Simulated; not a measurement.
# Br8Ta2, a composed functional: a self-consistent calculation at fixed positions

Program: an electronic-structure code (development build), plane waves with its own PAW datasets. The cell is a known structure type with other elements put in, then strained and with its atoms displaced. It was generated, and needn't be a real material.

## Input

Lengths are in Å, energies in eV and positions fractional. Keys for the starting density, mixing and convergence are left out.

```yaml
crystal:
  lattice:
    - [-0.107441, 7.509125, 0.170692]
    - [4.034761, -3.705654, 4.44994]
    - [4.502021, 3.577473, -4.692533]
  atoms:
    - { symbol: Br, position: [0.663337, 0.188656, 0.85668] }
    - { symbol: Br, position: [0.343265, 0.801907, 0.123284] }
    - { symbol: Br, position: [0.267853, 0.747804, 0.699574] }
    - { symbol: Br, position: [0.230668, 0.254442, 0.310703] }
    - { symbol: Br, position: [0.731412, 0.259857, 0.307297] }
    - { symbol: Br, position: [0.793645, 0.747799, 0.690627] }
    - { symbol: Br, position: [0.221191, 0.25834, 0.80258] }
    - { symbol: Br, position: [0.77088, 0.75768, 0.183615] }
    - { symbol: Ta, position: [0.237845, 0.003199, 0.987482] }
    - { symbol: Ta, position: [0.794368, 0.998215, 0.978122] }
kpoints:
  mp_grid: { grid: [2, 2, 2], shift: [0, 0, 0] }
magnetization:
  spin_polarized: false
scf:
  occupations: { method: gaussian, width: 0.0749 }
hamiltonian:
  pseudopotentials: { kind: paw }
  xc:
    exchange: hjs_pbesol
    correlation: pbesol
    exx: { coeff: 0.288, omega: 0.267 }
basis:
  ecutwfc: 420
```

## Result

The hybrid ran on the mesh above. Its free energy and density were then corrected to a 3×3×3 mesh, by adding the change that a PBEsol run showed between the two meshes.

- Free energy: -41727.3120 eV per cell, -4172.7312 eV per atom (its zero depends on the PAW datasets)
- Valence electrons: 82
- k-points at the start of the run: 8
- Spin: not polarised

Electrons near each atom are the smooth valence density's integral over a sphere (radii in Å: Br 1.40, Ta 1.40). The spheres may overlap, only waves up to 11 Å⁻¹ are summed, and the values aren't ionic charges.

| Atom | Electrons |
|---|---|
| Br 1 | 6.24 |
| Br 2 | 6.20 |
| Br 3 | 6.20 |
| Br 4 | 6.11 |
| Br 5 | 6.10 |
| Br 6 | 6.21 |
| Br 7 | 6.12 |
| Br 8 | 6.12 |
| Ta 9 | 11.11 |
| Ta 10 | 11.13 |

Long-wave Fourier components of the smooth valence density, as its integral over the cell times exp(-iG·r), in electrons:

| h k l | d, Å | Re | Im |
|---|---|---|---|
| 0 0 1 | 6.569 | 25.4 | 2.94 |
| 0 1 0 | 6.011 | 24.3 | -0.09 |
| 1 0 0 | 5.968 | 0.38 | -0.39 |
| 1 -1 1 | 5.710 | 0.56 | 0.40 |
| 1 -1 0 | 5.698 | 3.73 | -0.09 |
| 1 0 1 | 5.555 | 2.80 | 0.92 |
| 0 1 -1 | 4.643 | 23.4 | -1.08 |
| 0 1 1 | 4.252 | 17.0 | 3.19 |
| 1 0 -1 | 3.777 | -1.97 | -1.41 |
| 2 -1 1 | 3.750 | -14.8 | 3.55 |
| 1 -1 2 | 3.606 | -1.69 | -0.17 |
| 1 -1 -1 | 3.598 | 0.48 | 0.49 |
| 1 1 0 | 3.520 | -0.23 | 0.40 |
| 1 0 2 | 3.469 | 0.08 | -0.10 |

This state isn't known to be the ground state.
